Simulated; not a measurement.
# Cl6Pt2, r2SCAN50: a self-consistent calculation at fixed positions

Program: an electronic-structure code (development build), plane waves with its own PAW datasets. The cell is a known structure type with other elements put in, at an estimated volume. It was generated, and needn't be a real material.

## Input

Lengths are in Å, energies in eV and positions fractional. Keys for the starting density, mixing and convergence are left out.

```yaml
crystal:
  lattice:
    - [6.122592, 0.0, 0.0]
    - [-3.061296, 5.302325, 0.0]
    - [0.0, 0.0, 5.650778]
  atoms:
    - { symbol: Cl, position: [0.31, 0.0, 0.25] }
    - { symbol: Cl, position: [0.31, 0.31, 0.75] }
    - { symbol: Cl, position: [0.0, 0.31, 0.25] }
    - { symbol: Cl, position: [0.69, 0.0, 0.75] }
    - { symbol: Cl, position: [0.69, 0.69, 0.25] }
    - { symbol: Cl, position: [0.0, 0.69, 0.75] }
    - { symbol: Pt, position: [0.0, 0.0, 0.0] }
    - { symbol: Pt, position: [0.0, 0.0, 0.5] }
kpoints:
  mp_grid: { grid: [2, 2, 2], shift: [0, 0, 0] }
magnetization:
  spin_polarized: false
scf:
  occupations: { method: fermi_dirac }
hamiltonian:
  pseudopotentials: { kind: paw }
  xc: r2scan50
basis:
  ecutwfc: 500
```

## Result

The hybrid ran on the mesh above. Its free energy and density were then corrected to a 4×4×3 mesh, by adding the change that an r2SCAN run showed between the two meshes.

- Free energy: -31560.6773 eV per cell, -3945.0847 eV per atom (its zero depends on the PAW datasets)
- Valence electrons: 78
- k-points at the start of the run: 4
- Spin: not polarised

Electrons near each atom are the smooth valence density's integral over a sphere (radii in Å: Cl 1.28, Pt 1.40). The spheres may overlap, only waves up to 11 Å⁻¹ are summed, and the values aren't ionic charges.

| Atom | Electrons |
|---|---|
| Cl 1 | 6.29 |
| Cl 2 | 6.29 |
| Cl 3 | 6.29 |
| Cl 4 | 6.29 |
| Cl 5 | 6.29 |
| Cl 6 | 6.29 |
| Pt 7 | 17.18 |
| Pt 8 | 17.18 |

Long-wave Fourier components of the smooth valence density, as the integral over the cell of the density times exp(-iG·r), in electrons:

| h k l | d, Å | Re | Im |
|---|---|---|---|
| 1 0 0 | 5.302 | 32.8 | 0.00 |
| 0 1 0 | 5.302 | 32.8 | 0.00 |
| 1 -1 0 | 5.302 | 32.8 | 0.00 |
| 1 1 0 | 3.061 | 11.5 | 0.00 |
| 2 -1 0 | 3.061 | 11.5 | 0.00 |
| 1 -2 0 | 3.061 | 11.5 | 0.00 |
| 0 0 2 | 2.825 | 1.44 | 0.00 |
| 1 1 1 | 2.692 | -14.8 | 0.00 |
| 1 1 -1 | 2.692 | 14.8 | 0.00 |
| 2 -1 1 | 2.692 | 14.8 | 0.00 |
| 2 -1 -1 | 2.692 | -14.8 | 0.00 |
| 1 -2 1 | 2.692 | -14.8 | 0.00 |
| 1 -2 -1 | 2.692 | 14.8 | 0.00 |
| 2 0 0 | 2.651 | 16.0 | 0.00 |

This state isn't known to be the ground state.
